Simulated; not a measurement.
# BaTb2NiO5, r2SCAN: a self-consistent calculation at fixed positions

Program: an electronic-structure code (development build), plane waves with its own PAW datasets. The cell is a known structure type with other elements put in, then strained and with its atoms displaced. It was generated, and needn't be a real material.

## Input

Lengths are in Å, energies in eV and positions fractional. Keys for the starting density, mixing and convergence are left out.

```yaml
crystal:
  lattice:
    - [0.010547, 5.923858, 0.126394]
    - [3.793496, 0.006921, 0.069387]
    - [1.799743, 2.84313, -5.553396]
  atoms:
    - { symbol: Ba, position: [0.501584, 0.486252, 0.999332] }
    - { symbol: Tb, position: [0.192876, 0.69109, 0.610855] }
    - { symbol: Tb, position: [0.801738, 0.30832, 0.404308] }
    - { symbol: Ni, position: [0.009597, 0.004489, 0.982444] }
    - { symbol: O, position: [0.381735, 0.13982, 0.704603] }
    - { symbol: O, position: [0.911421, 0.15501, 0.681179] }
    - { symbol: O, position: [0.614978, 0.821363, 0.303658] }
    - { symbol: O, position: [0.083342, 0.837373, 0.291268] }
    - { symbol: O, position: [0.022116, 0.525478, 0.989373] }
kpoints:
  mp_grid: { grid: [4, 5, 3], shift: [0.5, 0.0, 0.5] }
magnetization:
  spin_polarized: false
scf:
  occupations: { method: fermi_dirac }
  lower_state_search: standard
hamiltonian:
  pseudopotentials: { kind: paw }
  xc: r2scan
basis:
  ecutwfc: 500
```

## Result

- Free energy: -34567.0284 eV per cell, -3840.7809 eV per atom (its zero depends on the PAW datasets)
- Energy extrapolated to zero smearing: -34566.9410 eV per cell
- Valence electrons: 96
- k-points at the start of the run: 30
- Spin: not polarised

Electrons near each atom are the smooth valence density's integral over a sphere (radii in Å: Ba 1.40, Tb 1.40, Ni 1.38, O 0.95). The spheres may overlap, only waves up to 11 Å⁻¹ are summed, and the values aren't ionic charges.

| Atom | Electrons |
|---|---|
| Ba 1 | 7.33 |
| Tb 2 | 16.94 |
| Tb 3 | 16.96 |
| Ni 4 | 18.04 |
| O 5 | 5.68 |
| O 6 | 5.72 |
| O 7 | 5.65 |
| O 8 | 5.66 |
| O 9 | 5.83 |

Long-wave Fourier components of the smooth valence density, as its integral over the cell times exp(-iG·r), in electrons:

| h k l | d, Å | Re | Im |
|---|---|---|---|
| 0 0 1 | 5.645 | -3.83 | 3.14 |
| 1 0 0 | 5.338 | 26.7 | -1.45 |
| 1 0 1 | 5.153 | 25.5 | -0.90 |
| 0 1 0 | 3.634 | 6.54 | 0.80 |
| 0 1 1 | 3.556 | 10.3 | 2.85 |
| 1 0 -1 | 3.239 | -8.05 | -4.90 |
| 1 1 1 | 3.196 | -9.76 | 2.57 |
| 1 -1 0 | 3.189 | -9.55 | -1.44 |
| 1 0 2 | 3.116 | -5.90 | 3.06 |
| 2 0 1 | 2.960 | 26.2 | -2.46 |
| 1 1 0 | 2.848 | 28.4 | -0.13 |
| 0 0 2 | 2.822 | 12.4 | 2.17 |
| 1 -1 1 | 2.786 | 28.2 | -1.90 |
| 1 -1 -1 | 2.768 | 28.6 | -0.85 |

This state isn't known to be the ground state.
